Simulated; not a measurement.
# LaN, r2SCAN: a self-consistent calculation at fixed positions

Program: an electronic-structure code (development build), plane waves with its own PAW datasets. The cell is a known structure type with other elements put in, at an estimated volume. It was generated, and needn't be a real material.

## Input

Lengths are in Å, energies in eV and positions fractional. Keys for the starting density, mixing and convergence are left out.

```yaml
crystal:
  lattice:
    - [0.0, 2.564123, 2.564123]
    - [2.564123, 0.0, 2.564123]
    - [2.564123, 2.564123, 0.0]
  atoms:
    - { symbol: La, position: [0.0, 0.0, 0.0] }
    - { symbol: "N", position: [0.5, 0.5, 0.5] }
kpoints:
  mp_grid: { grid: [6, 6, 6], shift: [0.0, 0.0, 0.0] }
magnetization:
  spin_polarized: false
scf:
  occupations: { method: fermi_dirac }
  lower_state_search: "off"
hamiltonian:
  pseudopotentials: { kind: paw }
  xc: r2scan
basis:
  ecutwfc: 500
```

## Result

- Free energy: -6652.3651 eV per cell, -3326.1826 eV per atom (its zero depends on the PAW datasets)
- Energy extrapolated to zero smearing: -6652.3604 eV per cell
- Valence electrons: 16
- k-points at the start of the run: 16
- Spin: not polarised

Electrons near each atom are the smooth valence density's integral over a sphere (radii in Å: La 1.40, N 1.02). The spheres may overlap, only waves up to 11 Å⁻¹ are summed, and the values aren't ionic charges.

| Atom | Electrons |
|---|---|
| La 1 | 8.36 |
| N 2 | 4.86 |

Long-wave Fourier components of the smooth valence density, as its integral over the cell times exp(-iG·r), in electrons:

| h k l | d, Å | Re | Im |
|---|---|---|---|
| 0 0 1 | 2.961 | 0.44 | 0.00 |
| 0 1 0 | 2.961 | 0.44 | 0.00 |
| 1 0 0 | 2.961 | 0.44 | 0.00 |
| 1 1 1 | 2.961 | 0.44 | 0.00 |
| 0 1 1 | 2.564 | 6.08 | 0.00 |
| 1 0 1 | 2.564 | 6.08 | 0.00 |
| 1 1 0 | 2.564 | 6.08 | 0.00 |
| 0 1 -1 | 1.813 | 2.50 | 0.00 |
| 1 0 -1 | 1.813 | 2.50 | 0.00 |
| 1 1 2 | 1.813 | 2.50 | 0.00 |
| 1 2 1 | 1.813 | 2.50 | 0.00 |
| 1 -1 0 | 1.813 | 2.50 | 0.00 |
| 2 1 1 | 1.813 | 2.50 | 0.00 |
| 0 1 2 | 1.546 | -0.84 | 0.00 |

This state isn't known to be the ground state.
